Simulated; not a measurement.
# Ba2NiWO6, a composed functional: a self-consistent calculation at fixed positions

Program: an electronic-structure code (development build), plane waves with its own PAW datasets. The cell is a known structure type with other elements put in, at an estimated volume. It was generated, and needn't be a real material.

## Input

Lengths are in Å, energies in eV and positions fractional. Keys for the starting density, mixing and convergence are left out.

```yaml
crystal:
  lattice:
    - [0.0, 5.55583326, 0.0]
    - [5.55583326, 0.0, 0.0]
    - [2.77791713, 2.77791713, -4.31165737]
  atoms:
    - { symbol: Ba, position: [0.75, 0.25, 0.5] }
    - { symbol: Ba, position: [0.25, 0.75, 0.5] }
    - { symbol: Ni, position: [0.0, 0.0, 0.0] }
    - { symbol: W, position: [0.5, 0.5, 0.0] }
    - { symbol: O, position: [0.238, 0.272, 0.0] }
    - { symbol: O, position: [0.272, 0.762, 0.0] }
    - { symbol: O, position: [0.762, 0.728, 0.0] }
    - { symbol: O, position: [0.728, 0.238, 0.0] }
    - { symbol: O, position: [0.28, 0.28, 0.44] }
    - { symbol: O, position: [0.72, 0.72, 0.56] }
kpoints:
  mp_grid: { grid: [4, 4, 4], shift: [0.0, 0.0, 0.5] }
magnetization:
  spin_polarized: false
scf:
  occupations: { method: fermi_dirac }
  lower_state_search: "off"
hamiltonian:
  pseudopotentials: { kind: paw }
  xc: { exchange: r2scan, correlation: pbe }
basis:
  ecutwfc: 500
```

## Result

- Free energy: -31588.8678 eV per cell, -3158.8868 eV per atom (its zero depends on the PAW datasets)
- Energy extrapolated to zero smearing: -31588.8139 eV per cell
- Valence electrons: 88
- k-points at the start of the run: 12
- Spin: not polarised

Electrons near each atom are the smooth valence density's integral over a sphere (radii in Å: Ba 1.40, Ni 1.38, W 1.40, O 0.95). The spheres may overlap, only waves up to 11 Å⁻¹ are summed, and the values aren't ionic charges.

| Atom | Electrons |
|---|---|
| Ba 1 | 7.40 |
| Ba 2 | 7.40 |
| Ni 3 | 17.59 |
| W 4 | 13.54 |
| O 5 | 5.78 |
| O 6 | 5.78 |
| O 7 | 5.78 |
| O 8 | 5.78 |
| O 9 | 5.80 |
| O 10 | 5.80 |

Long-wave Fourier components of the smooth valence density, as its integral over the cell times exp(-iG·r), in electrons:

| h k l | d, Å | Re | Im |
|---|---|---|---|
| 0 1 1 | 4.670 | 2.85 | 0.00 |
| 1 0 1 | 4.670 | 2.85 | 0.00 |
| 0 1 0 | 4.670 | 2.85 | 0.00 |
| 1 0 0 | 4.670 | 2.85 | 0.00 |
| 0 0 1 | 4.312 | 25.0 | 0.00 |
| 1 1 1 | 3.929 | 23.9 | 0.00 |
| 1 -1 0 | 3.929 | 23.9 | 0.00 |
| 1 1 2 | 2.904 | 18.0 | 0.00 |
| 1 1 0 | 2.904 | 18.0 | 0.00 |
| 1 -1 1 | 2.904 | 18.0 | 0.00 |
| 1 -1 -1 | 2.904 | 18.0 | 0.00 |
| 0 2 1 | 2.778 | 17.3 | 0.00 |
| 2 0 1 | 2.778 | 17.3 | 0.00 |
| 0 1 2 | 2.553 | 10.4 | 0.00 |

This state isn't known to be the ground state.
